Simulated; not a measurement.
# FeP, PBE: a self-consistent calculation at fixed positions

Program: an electronic-structure code (development build), plane waves with its own PAW datasets. The cell is a known structure type with other elements put in, at an estimated volume. It was generated, and needn't be a real material.

## Input

Lengths are in Å, energies in eV and positions fractional. Keys for the starting density, mixing and convergence are left out.

```yaml
crystal:
  lattice:
    - [0.0, 2.50288515, 2.50288515]
    - [2.50288515, 0.0, 2.50288515]
    - [2.50288515, 2.50288515, 0.0]
  atoms:
    - { symbol: Fe, position: [0.0, 0.0, 0.0], spin: 5.0 }
    - { symbol: P, position: [0.5, 0.5, 0.5] }
kpoints:
  mp_grid: { grid: [6, 6, 6], shift: [0.0, 0.0, 0.0] }
magnetization:
  spin_polarized: true
scf:
  occupations: { method: fermi_dirac, width: 0.0649 }
hamiltonian:
  pseudopotentials: { kind: paw }
  xc: pbe
basis:
  ecutwfc: 420
```

## Result

- Free energy: -5235.8836 eV per cell, -2617.9418 eV per atom (its zero depends on the PAW datasets)
- Energy extrapolated to zero smearing: -5235.8616 eV per cell
- Valence electrons: 21
- k-points at the start of the run: 16
- Spin: collinear
- Total spin moment of the cell: about 2.7 μB

Electrons near each atom are the smooth valence density's integral over a sphere (radii in Å: Fe 1.40, P 1.39). The spheres may overlap, only waves up to 11 Å⁻¹ are summed, and the values aren't ionic charges. The spin moments are the program's own, from other spheres that don't overlap.

| Atom | Electrons | Spin moment, μB |
|---|---|---|
| Fe 1 | 15.47 | 2.65 |
| P 2 | 4.54 | -0.03 |

Long-wave Fourier components of the smooth valence density, as its integral over the cell times exp(-iG·r), in electrons:

| h k l | d, Å | Re | Im |
|---|---|---|---|
| 0 0 1 | 2.890 | 9.52 | 0.00 |
| 0 1 0 | 2.890 | 9.52 | 0.00 |
| 1 0 0 | 2.890 | 9.52 | 0.00 |
| 1 1 1 | 2.890 | 9.52 | 0.00 |
| 0 1 1 | 2.503 | 11.1 | 0.00 |
| 1 0 1 | 2.503 | 11.1 | 0.00 |
| 1 1 0 | 2.503 | 11.1 | 0.00 |
| 0 1 -1 | 1.770 | 7.41 | 0.00 |
| 1 0 -1 | 1.770 | 7.41 | 0.00 |
| 1 1 2 | 1.770 | 7.41 | 0.00 |
| 1 2 1 | 1.770 | 7.41 | 0.00 |
| 1 -1 0 | 1.770 | 7.41 | 0.00 |
| 2 1 1 | 1.770 | 7.41 | 0.00 |
| 0 1 2 | 1.509 | 6.21 | 0.00 |

This state isn't known to be the ground state.
